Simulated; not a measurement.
# Co2B2Ce, PBE: a self-consistent calculation at fixed positions

Program: an electronic-structure code (development build), plane waves with its own PAW datasets. The cell is a known structure type with other elements put in, then strained and with its atoms displaced. It was generated, and needn't be a real material.

## Input

Lengths are in Å, energies in eV and positions fractional. Keys for the starting density, mixing and convergence are left out.

```yaml
crystal:
  lattice:
    - [-0.065821, 3.595953, 0.01506]
    - [3.673257, -0.065821, 0.049252]
    - [1.736783, 1.744599, -4.98961]
  atoms:
    - { symbol: Co, position: [0.755022, 0.246214, 0.489989] }
    - { symbol: Co, position: [0.24496, 0.756476, 0.50792] }
    - { symbol: B, position: [0.364791, 0.3742, 0.247825] }
    - { symbol: B, position: [0.635232, 0.623275, 0.737097] }
    - { symbol: Ce, position: [0.004812, 0.009098, 0.991092] }
kpoints:
  mp_grid: { grid: [5, 5, 4], shift: [0.5, 0.0, 0.5] }
magnetization:
  spin_polarized: false
scf:
  occupations: { method: cold, width: 0.0431 }
  lower_state_search: "off"
hamiltonian:
  pseudopotentials: { kind: paw }
  xc: pbe
basis:
  ecutwfc: 420
```

## Result

- Free energy: -17141.1961 eV per cell, -3428.2392 eV per atom (its zero depends on the PAW datasets)
- Energy extrapolated to zero smearing: -17141.1957 eV per cell
- Valence electrons: 52
- k-points at the start of the run: 50
- Spin: not polarised

Electrons near each atom are the smooth valence density's integral over a sphere (radii in Å: Co 1.39, B 1.15, Ce 1.40). The spheres may overlap, only waves up to 11 Å⁻¹ are summed, and the values aren't ionic charges.

| Atom | Electrons |
|---|---|
| Co 1 | 16.99 |
| Co 2 | 17.00 |
| B 3 | 2.66 |
| B 4 | 2.71 |
| Ce 5 | 9.41 |

Long-wave Fourier components of the smooth valence density, as its integral over the cell times exp(-iG·r), in electrons:

| h k l | d, Å | Re | Im |
|---|---|---|---|
| 0 0 1 | 5.020 | -22.1 | 0.26 |
| 0 1 0 | 3.478 | 4.18 | -0.36 |
| 0 1 1 | 3.418 | 0.96 | -0.14 |
| 1 0 0 | 3.393 | 4.23 | -0.17 |
| 1 0 1 | 3.374 | 3.79 | 0.03 |
| 1 -1 0 | 2.616 | -17.7 | -0.13 |
| 1 1 1 | 2.522 | -17.6 | 0.06 |
| 0 0 2 | 2.510 | 23.6 | 0.44 |
| 0 1 -1 | 2.507 | 5.04 | -0.41 |
| 1 0 -1 | 2.460 | 2.37 | -0.31 |
| 0 1 2 | 2.441 | 7.46 | 0.31 |
| 1 0 2 | 2.438 | 2.31 | 0.33 |
| 1 -1 1 | 2.332 | 24.1 | 0.54 |
| 1 -1 -1 | 2.308 | 23.6 | -0.02 |

This state isn't known to be the ground state.
